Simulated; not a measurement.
# GaK3, PBE: a self-consistent calculation at fixed positions

Program: an electronic-structure code (development build), plane waves with its own PAW datasets. The cell is a known structure type with other elements put in, at an estimated volume. It was generated, and needn't be a real material.

## Input

Lengths are in Å, energies in eV and positions fractional. Keys for the starting density, mixing and convergence are left out.

```yaml
crystal:
  lattice:
    - [0.0, 5.640288, 0.0]
    - [5.640288, 0.0, 0.0]
    - [2.820144, 2.820144, -5.464628]
  atoms:
    - { symbol: Ga, position: [0.0, 0.0, 0.0] }
    - { symbol: K, position: [0.5, 0.5, 0.0] }
    - { symbol: K, position: [0.25, 0.75, 0.5] }
    - { symbol: K, position: [0.75, 0.25, 0.5] }
kpoints:
  mp_grid: { grid: [4, 4, 4], shift: [0.0, 0.0, 0.5] }
magnetization:
  spin_polarized: false
scf:
  occupations: { method: fermi_dirac }
  lower_state_search: "off"
hamiltonian:
  pseudopotentials: { kind: paw }
  xc: pbe
basis:
  ecutwfc: 420
```

## Result

- Free energy: -8395.8025 eV per cell, -2098.9506 eV per atom (its zero depends on the PAW datasets)
- Energy extrapolated to zero smearing: -8395.7367 eV per cell
- Valence electrons: 40
- k-points at the start of the run: 11
- Spin: not polarised

Electrons near each atom are the smooth valence density's integral over a sphere (radii in Å: Ga 1.40, K 1.40). The spheres may overlap, only waves up to 11 Å⁻¹ are summed, and the values aren't ionic charges.

| Atom | Electrons |
|---|---|
| Ga 1 | 11.62 |
| K 2 | 7.82 |
| K 3 | 7.82 |
| K 4 | 7.82 |

Long-wave Fourier components of the smooth valence density, as its integral over the cell times exp(-iG·r), in electrons:

| h k l | d, Å | Re | Im |
|---|---|---|---|
| 0 0 1 | 5.465 | 4.38 | 0.00 |
| 0 1 0 | 5.012 | 4.36 | 0.00 |
| 0 1 1 | 5.012 | 4.36 | 0.00 |
| 1 0 0 | 5.012 | 4.36 | 0.00 |
| 1 0 1 | 5.012 | 4.36 | 0.00 |
| 1 1 1 | 3.988 | 4.13 | 0.00 |
| 1 -1 0 | 3.988 | 4.13 | 0.00 |
| 1 1 0 | 3.221 | 25.3 | 0.00 |
| 1 1 2 | 3.221 | 25.3 | 0.00 |
| 1 -1 1 | 3.221 | 25.3 | 0.00 |
| 1 -1 -1 | 3.221 | 25.3 | 0.00 |
| 0 1 2 | 3.060 | 3.87 | 0.00 |
| 0 1 -1 | 3.060 | 3.87 | 0.00 |
| 1 0 2 | 3.060 | 3.87 | 0.00 |

This state isn't known to be the ground state.
